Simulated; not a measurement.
# CaBi3NTm3In, a composed functional: a self-consistent calculation at fixed positions

Program: an electronic-structure code (development build), plane waves with its own PAW datasets. The cell is a stack of two films. It was generated, and needn't be a real material.

## Input

Lengths are in Å, energies in eV and positions fractional. Keys for the starting density, mixing and convergence are left out.

```yaml
crystal:
  lattice:
    - [4.70199, -0.082812, 0.025822]
    - [-0.082812, 4.687119, 0.073045]
    - [0.053984, 0.152707, 9.806475]
  atoms:
    - { symbol: Ca, position: [0.039572, 0.259738, 0.381152] }
    - { symbol: Bi, position: [0.565516, 0.760578, 0.386808] }
    - { symbol: Bi, position: [0.585606, 0.308743, 0.13719] }
    - { symbol: Bi, position: [0.02458, 0.799663, 0.126441] }
    - { symbol: "N", position: [0.18172, 0.984457, 0.87289] }
    - { symbol: Tm, position: [0.207774, 0.47991, 0.871896] }
    - { symbol: Tm, position: [0.154711, 0.989391, 0.651577] }
    - { symbol: Tm, position: [0.663842, 0.97742, 0.87006] }
    - { symbol: In, position: [0.711545, 0.485252, 0.64011] }
kpoints:
  mp_grid: { grid: [4, 4, 2], shift: [0.5, 0.0, 0.5] }
magnetization:
  spin_polarized: false
scf:
  occupations: { method: fermi_dirac, width: 0.0683 }
  lower_state_search: "off"
hamiltonian:
  pseudopotentials: { kind: paw }
  xc:
    exchange: { pbe: { weight: 1.0, kappa: 0.974, mu: 0.1879 } }
    correlation: pbe
basis:
  ecutwfc: 420
```

## Result

- Free energy: -83423.5560 eV per cell, -9269.2840 eV per atom (its zero depends on the PAW datasets)
- Energy extrapolated to zero smearing: -83423.2730 eV per cell
- Valence electrons: 142
- k-points at the start of the run: 16
- Spin: not polarised

Electrons near each atom are the smooth valence density's integral over a sphere (radii in Å: Ca 1.40, Bi 1.40, N 1.02, Tm 1.40, In 1.40). The spheres may overlap, only waves up to 11 Å⁻¹ are summed, and the values aren't ionic charges.

| Atom | Electrons |
|---|---|
| Ca 1 | 8.52 |
| Bi 2 | 12.94 |
| Bi 3 | 12.93 |
| Bi 4 | 12.90 |
| N 5 | 4.88 |
| Tm 6 | 21.08 |
| Tm 7 | 21.12 |
| Tm 8 | 21.09 |
| In 9 | 11.62 |

Long-wave Fourier components of the smooth valence density, as its integral over the cell times exp(-iG·r), in electrons:

| h k l | d, Å | Re | Im |
|---|---|---|---|
| 0 0 1 | 9.802 | 14.6 | 26.7 |
| 0 0 2 | 4.901 | -10.2 | 10.9 |
| 1 0 0 | 4.700 | 3.71 | -5.30 |
| 0 1 0 | 4.683 | 13.0 | 4.98 |
| 0 1 1 | 4.278 | -1.27 | 9.31 |
| 1 0 1 | 4.257 | 11.1 | 4.75 |
| 1 0 -1 | 4.218 | -16.7 | -6.52 |
| 0 1 -1 | 4.175 | -3.15 | -13.0 |
| 0 1 2 | 3.440 | -6.86 | -1.53 |
| 1 0 2 | 3.412 | -0.92 | -10.5 |
| 1 -1 0 | 3.378 | 6.10 | 2.68 |
| 1 0 -2 | 3.372 | -3.44 | 15.7 |
| 0 1 -2 | 3.334 | -1.18 | 4.90 |
| 0 0 3 | 3.268 | -10.0 | 10.1 |

This state isn't known to be the ground state.
